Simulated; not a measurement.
# CaAu2Ge2, a composed functional: a self-consistent calculation at fixed positions

Program: an electronic-structure code (development build), plane waves with its own PAW datasets. The cell is strained, with displaced atoms. It was generated, and needn't be a real material.

## Input

Lengths are in Å, energies in eV and positions fractional. Keys for the starting density, mixing and convergence are left out.

```yaml
crystal:
  lattice:
    - [-0.00239, 4.350337, 0.164802]
    - [4.767448, -0.00239, -0.035901]
    - [2.42398, 1.983688, -5.192629]
  atoms:
    - { symbol: Ca, position: [0.991732, 0.008542, 0.023935] }
    - { symbol: Au, position: [0.777259, 0.275138, 0.491741] }
    - { symbol: Au, position: [0.235747, 0.757263, 0.510666] }
    - { symbol: Ge, position: [0.374099, 0.375064, 0.251888] }
    - { symbol: Ge, position: [0.619454, 0.621288, 0.767208] }
kpoints:
  mp_grid: { grid: [3, 3, 2], shift: [0, 0, 0] }
magnetization:
  spin_polarized: false
scf:
  occupations: { method: fermi_dirac }
hamiltonian:
  pseudopotentials: { kind: paw }
  xc: { preset: r2scan0, exx: 0.304 }
basis:
  ecutwfc: 500
```

## Result

The hybrid ran on the mesh above. Its free energy and density were then corrected to a 5×4×4 mesh, by adding the change that an r2SCAN run showed between the two meshes.

- Free energy: -36746.5562 eV per cell, -7349.3112 eV per atom (its zero depends on the PAW datasets)
- Valence electrons: 76
- k-points at the start of the run: 10
- Spin: not polarised

Electrons near each atom are the smooth valence density's integral over a sphere (radii in Å: Ca 1.40, Au 1.40, Ge 1.40). The spheres may overlap, only waves up to 11 Å⁻¹ are summed, and the values aren't ionic charges.

| Atom | Electrons |
|---|---|
| Ca 1 | 8.23 |
| Au 2 | 17.97 |
| Au 3 | 17.98 |
| Ge 4 | 13.05 |
| Ge 5 | 12.98 |

Long-wave Fourier components of the smooth valence density, as its integral over the cell times exp(-iG·r), in electrons:

| h k l | d, Å | Re | Im |
|---|---|---|---|
| 0 0 1 | 5.246 | -23.2 | -1.01 |
| 0 1 1 | 4.365 | -9.97 | -0.63 |
| 0 1 0 | 4.315 | -11.0 | -0.39 |
| 1 0 0 | 4.121 | -5.44 | -0.12 |
| 1 0 1 | 3.911 | -11.4 | 0.08 |
| 1 -1 0 | 3.210 | 1.00 | -0.73 |
| 1 1 1 | 3.209 | 1.35 | 2.26 |
| 0 1 2 | 2.841 | 18.3 | -3.31 |
| 1 0 -1 | 2.828 | 13.2 | 2.19 |
| 1 -1 -1 | 2.821 | 28.0 | 2.90 |
| 0 1 -1 | 2.799 | 19.9 | 1.13 |
| 1 1 0 | 2.793 | 27.0 | -3.07 |
| 1 1 2 | 2.685 | 26.8 | -4.91 |
| 1 -1 1 | 2.662 | 26.6 | 0.85 |

This state isn't known to be the ground state.
